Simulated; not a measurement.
# Tl2Au6Rb4, r2SCAN: a self-consistent calculation at fixed positions

Program: an electronic-structure code (development build), plane waves with its own PAW datasets. The cell is a slab in vacuum. It was generated, and needn't be a real material.

## Input

Lengths are in Å, energies in eV and positions fractional. Keys for the starting density, mixing and convergence are left out.

```yaml
crystal:
  lattice:
    - [8.982408, 0.0, 0.0]
    - [-0.014846, 5.6588, 0.0]
    - [0.0, 0.0, 22.33203056]
  atoms:
    - { symbol: Tl, position: [0.572471, 0.245602, 0.53588406] }
    - { symbol: Tl, position: [0.419294, 0.756513, 0.53444264] }
    - { symbol: Au, position: [0.796514, 0.257833, 0.44411571] }
    - { symbol: Au, position: [0.787754, 0.223961, 0.61938078] }
    - { symbol: Au, position: [0.238873, 0.768925, 0.61928941] }
    - { symbol: Au, position: [0.214096, 0.756379, 0.44022242] }
    - { symbol: Au, position: [0.99406, 0.006153, 0.38061922] }
    - { symbol: Au, position: [0.987605, 0.52013, 0.38664685] }
    - { symbol: Rb, position: [0.380418, 0.252706, 0.38996144] }
    - { symbol: Rb, position: [0.628757, 0.718152, 0.38419879] }
    - { symbol: Rb, position: [0.133255, 0.261621, 0.53873188] }
    - { symbol: Rb, position: [0.845546, 0.755619, 0.53674298] }
kpoints:
  mp_grid: { grid: [2, 3, 1], shift: [0.5, 0.5, 0.0] }
magnetization:
  spin_polarized: false
scf:
  occupations: { method: fermi_dirac }
  lower_state_search: "off"
hamiltonian:
  pseudopotentials: { kind: paw }
  xc: r2scan
efield:
  axis: 3
  dipole_correction: true
  amplitude: 0.229
basis:
  ecutwfc: 500
```

## Result

- Free energy: -115009.7960 eV per cell, -9584.1497 eV per atom (its zero depends on the PAW datasets)
- Energy extrapolated to zero smearing: -115009.7670 eV per cell
- Valence electrons: 176
- k-points at the start of the run: 3
- Spin: not polarised

Electrons near each atom are the smooth valence density's integral over a sphere (radii in Å: Tl 1.40, Au 1.40, Rb 1.40). The spheres may overlap, only waves up to 11 Å⁻¹ are summed, and the values aren't ionic charges.

| Atom | Electrons |
|---|---|
| Tl 1 | 11.32 |
| Tl 2 | 11.41 |
| Au 3 | 17.91 |
| Au 4 | 17.80 |
| Au 5 | 17.85 |
| Au 6 | 17.87 |
| Au 7 | 17.83 |
| Au 8 | 17.88 |
| Rb 9 | 7.46 |
| Rb 10 | 7.47 |
| Rb 11 | 7.46 |
| Rb 12 | 7.47 |

Long-wave Fourier components of the smooth valence density, as its integral over the cell times exp(-iG·r), in electrons:

| h k l | d, Å | Re | Im |
|---|---|---|---|
| 0 0 1 | 22.332 | -146 | -14.6 |
| 0 0 2 | 11.166 | 73.7 | 22.6 |
| 1 0 0 | 8.982 | 28.1 | 1.77 |
| 1 0 1 | 8.334 | -18.0 | -20.0 |
| 1 0 -1 | 8.334 | -21.0 | 17.4 |
| 0 0 3 | 7.444 | 4.35 | -21.1 |
| 1 0 2 | 6.999 | -3.13 | 29.4 |
| 1 0 -2 | 6.999 | 0.76 | -28.8 |
| 1 0 3 | 5.732 | 23.2 | -27.5 |
| 1 0 -3 | 5.732 | 21.0 | 28.4 |
| 0 1 0 | 5.659 | 3.62 | 1.42 |
| 0 0 4 | 5.583 | -52.3 | 11.6 |
| 0 1 1 | 5.485 | -0.74 | 2.85 |
| 0 1 -1 | 5.485 | -3.80 | -4.51 |

This state isn't known to be the ground state.
